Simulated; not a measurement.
# N6FeC6Ag3, a composed functional +U: a self-consistent calculation at fixed positions

Program: an electronic-structure code (development build), plane waves with its own PAW datasets. The cell is a crystal's, with a point defect. It was generated, and needn't be a real material.

## Input

Lengths are in Å, energies in eV and positions fractional. Keys for the starting density, mixing and convergence are left out.

```yaml
crystal:
  lattice:
    - [6.775024, -0.016351, 0.10078]
    - [-3.401672, 5.928467, -0.234983]
    - [0.112819, -0.238611, 7.711025]
  atoms:
    - { symbol: "N", position: [0.34237, 0.996429, 0.270822] }
    - { symbol: "N", position: [0.999117, 0.34261, 0.270379] }
    - { symbol: "N", position: [0.660151, 0.659002, 0.269182] }
    - { symbol: "N", position: [0.002212, 0.659426, 0.732522] }
    - { symbol: "N", position: [0.653227, 0.00113, 0.731628] }
    - { symbol: "N", position: [0.344497, 0.340994, 0.729645] }
    - { symbol: Fe, position: [0.001731, 0.00097, 0.00275] }
    - { symbol: C, position: [0.225079, 0.002409, 0.162006] }
    - { symbol: C, position: [0.001233, 0.228181, 0.158049] }
    - { symbol: C, position: [0.773382, 0.773588, 0.159149] }
    - { symbol: C, position: [0.997534, 0.772743, 0.845385] }
    - { symbol: C, position: [0.771233, 0.999713, 0.843283] }
    - { symbol: C, position: [0.225936, 0.224947, 0.842397] }
    - { symbol: Ag, position: [0.50343, 0.999839, 0.500234] }
    - { symbol: Ag, position: [0.001745, 0.501464, 0.498051] }
    - { symbol: Ag, position: [0.50265, 0.504908, 0.498541] }
kpoints:
  mp_grid: { grid: [3, 3, 3], shift: [0.0, 0.5, 0.5] }
magnetization:
  spin_polarized: false
scf:
  occupations: { method: gaussian, width: 0.0656 }
  lower_state_search: "off"
hamiltonian:
  pseudopotentials: { kind: paw }
  xc: { exchange: { rpbe: 0.41, slater: 0.59 }, correlation: lyp }
  hubbard:
    projectors: all-electron-ortho-atomic
    sites: [{ species: Fe, l: d, u_eff: 2.81 }]
basis:
  ecutwfc: 420
```

## Result

- Free energy: -30578.4106 eV per cell, -1911.1507 eV per atom (its zero depends on the PAW datasets)
- Energy extrapolated to zero smearing: -30578.3964 eV per cell
- Valence electrons: 127
- k-points at the start of the run: 14
- Spin: not polarised

Electrons near each atom are the smooth valence density's integral over a sphere (radii in Å: N 1.02, Fe 1.40, C 1.06, Ag 1.40). The spheres may overlap, only waves up to 11 Å⁻¹ are summed, and the values aren't ionic charges.

| Atom | Electrons |
|---|---|
| N 1 | 5.25 |
| N 2 | 5.44 |
| N 3 | 5.29 |
| N 4 | 5.41 |
| N 5 | 5.24 |
| N 6 | 5.20 |
| Fe 7 | 16.89 |
| C 8 | 4.45 |
| C 9 | 4.74 |
| C 10 | 4.51 |
| C 11 | 4.72 |
| C 12 | 4.41 |
| C 13 | 4.38 |
| Ag 14 | 18.01 |
| Ag 15 | 18.14 |
| Ag 16 | 17.97 |

Eigenvalues of the Hubbard occupation matrices (for one spin):

- Fe 7 3d: 0.44 0.48 0.59 0.90 0.92

Long-wave Fourier components of the smooth valence density, as the integral over the cell of the density times exp(-iG·r), in electrons:

| h k l | d, Å | Re | Im |
|---|---|---|---|
| 0 0 1 | 7.697 | -29.3 | -0.72 |
| 0 1 0 | 5.912 | 5.66 | 0.66 |
| 1 -1 0 | 5.886 | 5.38 | 0.41 |
| 1 0 0 | 5.868 | 5.45 | 0.30 |
| 0 1 -1 | 4.835 | 34.1 | -0.80 |
| 1 -1 1 | 4.808 | 34.4 | -0.99 |
| 1 0 -1 | 4.679 | 33.9 | 0.19 |
| 1 0 1 | 4.655 | 34.0 | -1.01 |
| 0 1 1 | 4.554 | 33.6 | -0.49 |
| 1 -1 -1 | 4.553 | 33.5 | -0.28 |
| 0 0 2 | 3.849 | 27.0 | 0.47 |
| 1 -2 0 | 3.412 | -15.7 | -0.19 |
| 1 1 0 | 3.401 | -15.7 | -0.34 |
| 2 -1 0 | 3.386 | -15.3 | -0.62 |

This state isn't known to be the ground state. Spin polarisation was switched off, and a magnetic state may lie much lower.
